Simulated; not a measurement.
# In2Os3S2, PBE +U: a self-consistent calculation at fixed positions

Program: an electronic-structure code (development build), plane waves with its own PAW datasets. The cell is a known structure type with other elements put in, at an estimated volume. It was generated, and needn't be a real material.

## Input

Lengths are in Å, energies in eV and positions fractional. Keys for the starting density, mixing and convergence are left out.

```yaml
crystal:
  lattice:
    - [0.0, -3.145714, 4.518329]
    - [2.664505, -1.67209, -4.518329]
    - [3.023375, 1.67209, 4.518329]
  atoms:
    - { symbol: In, position: [0.0, 0.0, 0.0] }
    - { symbol: Os, position: [0.0, 0.5, 0.5], spin: 2, spin_axis: [0.77505, 0.55473, -0.3026] }
    - { symbol: Os, position: [0.5, 0.0, 0.5], spin: 2, spin_axis: [0.48289, -0.01361, 0.87557] }
    - { symbol: Os, position: [0.0, 0.0, 0.5], spin: 2, spin_axis: [0.9136, -0.17695, 0.36608] }
    - { symbol: S, position: [0.721, 0.279, 0.837] }
    - { symbol: S, position: [0.279, 0.721, 0.163] }
    - { symbol: In, position: [0.5, 0.5, 0.5] }
kpoints:
  mp_grid: { grid: [4, 4, 4], shift: [0.0, 0.0, 0.5] }
magnetization:
  noncollinear: true
  spin_orbit: false
scf:
  occupations: { method: fermi_dirac }
hamiltonian:
  pseudopotentials: { kind: paw }
  xc: pbe
  hubbard:
    projectors: all-electron-ortho-atomic
    sites: [{ species: Os, l: d, u: 4.65, j: 0.74 }]
basis:
  ecutwfc: 420
```

## Result

- Free energy: -47141.3017 eV per cell, -6734.4717 eV per atom (its zero depends on the PAW datasets)
- Energy extrapolated to zero smearing: -47141.2519 eV per cell
- Valence electrons: 86
- k-points at the start of the run: 32
- Spin: spinor wavefunctions
- Total spin moment of the cell: about (2.1, 0.4, 0.9) μB

Electrons near each atom are the smooth valence density's integral over a sphere (radii in Å: In 1.40, Os 1.40, S 1.32). The spheres may overlap, only waves up to 11 Å⁻¹ are summed, and the values aren't ionic charges. The spin moments are the program's own, under a smooth weight round each atom that overlaps its neighbours', so an atom can show some of a neighbour's spin and they needn't add up to the total.

| Atom | Electrons | Spin moment (x, y, z), μB |
|---|---|---|
| In 1 | 11.48 | 0.01, 0.00, 0.01 |
| Os 2 | 15.30 | 0.54, 0.10, 0.23 |
| Os 3 | 15.30 | 0.54, 0.10, 0.23 |
| Os 4 | 15.30 | 0.54, 0.10, 0.23 |
| S 5 | 5.85 | 0.07, 0.01, 0.03 |
| S 6 | 5.85 | 0.07, 0.01, 0.03 |
| In 7 | 11.63 | 0.01, 0.00, 0.00 |

Eigenvalues of the Hubbard occupation matrices (spin and orbital together):

- Os 2 5d: 0.35 0.60 0.61 0.61 0.72 0.77 0.84 0.88 0.91 0.95
- Os 3 5d: 0.35 0.60 0.61 0.61 0.72 0.77 0.84 0.88 0.91 0.95
- Os 4 5d: 0.35 0.60 0.61 0.61 0.72 0.77 0.84 0.88 0.91 0.95

Long-wave Fourier components of the smooth valence density, as its integral over the cell times exp(-iG·r), in electrons:

| h k l | d, Å | Re | Im |
|---|---|---|---|
| 0 0 1 | 4.717 | -33.4 | 0.00 |
| 1 0 0 | 4.518 | 10.8 | 0.00 |
| 0 1 0 | 4.518 | 10.8 | 0.00 |
| 1 -1 1 | 4.518 | 10.8 | 0.00 |
| 0 1 -1 | 3.954 | 0.11 | 0.00 |
| 1 0 1 | 3.954 | 0.11 | 0.00 |
| 1 -1 0 | 3.954 | 0.11 | 0.00 |
| 1 0 -1 | 2.841 | 9.17 | 0.00 |
| 0 1 1 | 2.841 | 9.17 | 0.00 |
| 1 -1 2 | 2.841 | 9.17 | 0.00 |
| 1 1 0 | 2.753 | 9.85 | 0.00 |
| 2 -1 1 | 2.753 | 9.85 | 0.00 |
| 1 -2 1 | 2.753 | 9.85 | 0.00 |
| 0 1 -2 | 2.434 | 4.33 | 0.00 |

This state isn't known to be the ground state.
